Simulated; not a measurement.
# PdSe2O8CaNa, r2SCAN: a self-consistent calculation at fixed positions

Program: an electronic-structure code (development build), plane waves with its own PAW datasets. The cell is a crystal's, with a point defect. It was generated, and needn't be a real material.

## Input

Lengths are in Å, energies in eV and positions fractional. Keys for the starting density, mixing and convergence are left out.

```yaml
crystal:
  lattice:
    - [5.044713, -0.02927, 0.025282]
    - [1.979128, 5.762887, 0.022034]
    - [0.517883, 1.980968, 7.026853]
  atoms:
    - { symbol: Pd, position: [0.531697, 0.975036, 0.485876] }
    - { symbol: Se, position: [0.096701, 0.65947, 0.709825] }
    - { symbol: Se, position: [0.90132, 0.292852, 0.276135] }
    - { symbol: O, position: [0.257923, 0.804118, 0.47649] }
    - { symbol: O, position: [0.739224, 0.197112, 0.50067] }
    - { symbol: O, position: [0.125507, 0.8319, 0.875487] }
    - { symbol: O, position: [0.889857, 0.151305, 0.147801] }
    - { symbol: O, position: [0.295167, 0.38231, 0.816141] }
    - { symbol: O, position: [0.701141, 0.584542, 0.162043] }
    - { symbol: O, position: [0.22078, 0.306761, 0.349001] }
    - { symbol: O, position: [0.769671, 0.73815, 0.649771] }
    - { symbol: Ca, position: [0.804121, 0.268712, 0.811433] }
    - { symbol: Na, position: [0.173024, 0.762383, 0.184191] }
kpoints:
  mp_grid: { grid: [4, 3, 3], shift: [0.5, 0.0, 0.0] }
magnetization:
  spin_polarized: false
scf:
  occupations: { method: methfessel_paxton, width: 0.0321 }
  lower_state_search: "off"
hamiltonian:
  pseudopotentials: { kind: paw }
  xc: r2scan
total_charge: 1
basis:
  ecutwfc: 500
```

## Result

- Free energy: -25798.1012 eV per cell, -1984.4693 eV per atom (its zero depends on the PAW datasets)
- Energy extrapolated to zero smearing: -25798.1012 eV per cell
- Valence electrons: 116
- k-points at the start of the run: 18
- Spin: not polarised

Electrons near each atom are the smooth valence density's integral over a sphere (radii in Å: Pd 1.40, Se 1.40, O 0.95, Ca 1.40, Na 1.40). The spheres may overlap, only waves up to 11 Å⁻¹ are summed, and the values aren't ionic charges.

| Atom | Electrons |
|---|---|
| Pd 1 | 17.84 |
| Se 2 | 16.93 |
| Se 3 | 17.92 |
| O 4 | 5.59 |
| O 5 | 5.70 |
| O 6 | 5.57 |
| O 7 | 6.13 |
| O 8 | 5.72 |
| O 9 | 5.62 |
| O 10 | 5.63 |
| O 11 | 5.98 |
| Ca 12 | 8.25 |
| Na 13 | 8.35 |

Long-wave Fourier components of the smooth valence density, as its integral over the cell times exp(-iG·r), in electrons:

| h k l | d, Å | Re | Im |
|---|---|---|---|
| 0 0 1 | 7.020 | -20.9 | -2.58 |
| 0 1 0 | 5.553 | 2.36 | 0.75 |
| 0 1 1 | 5.085 | -33.2 | -7.41 |
| 1 0 0 | 4.780 | 18.6 | 2.74 |
| 1 1 0 | 4.357 | 9.94 | 2.05 |
| 1 1 1 | 4.083 | -8.51 | -8.31 |
| 1 0 -1 | 3.984 | 7.61 | -1.70 |
| 1 0 1 | 3.919 | 21.8 | -3.18 |
| 0 1 -1 | 3.870 | 2.89 | 3.07 |
| 0 0 2 | 3.510 | -17.9 | 0.27 |
| 0 1 2 | 3.420 | 48.6 | 8.73 |
| 1 1 -1 | 3.411 | 43.6 | 2.43 |
| 1 -1 0 | 3.167 | -35.5 | 5.37 |
| 1 -1 -1 | 3.088 | 5.46 | -7.66 |

This state isn't known to be the ground state.
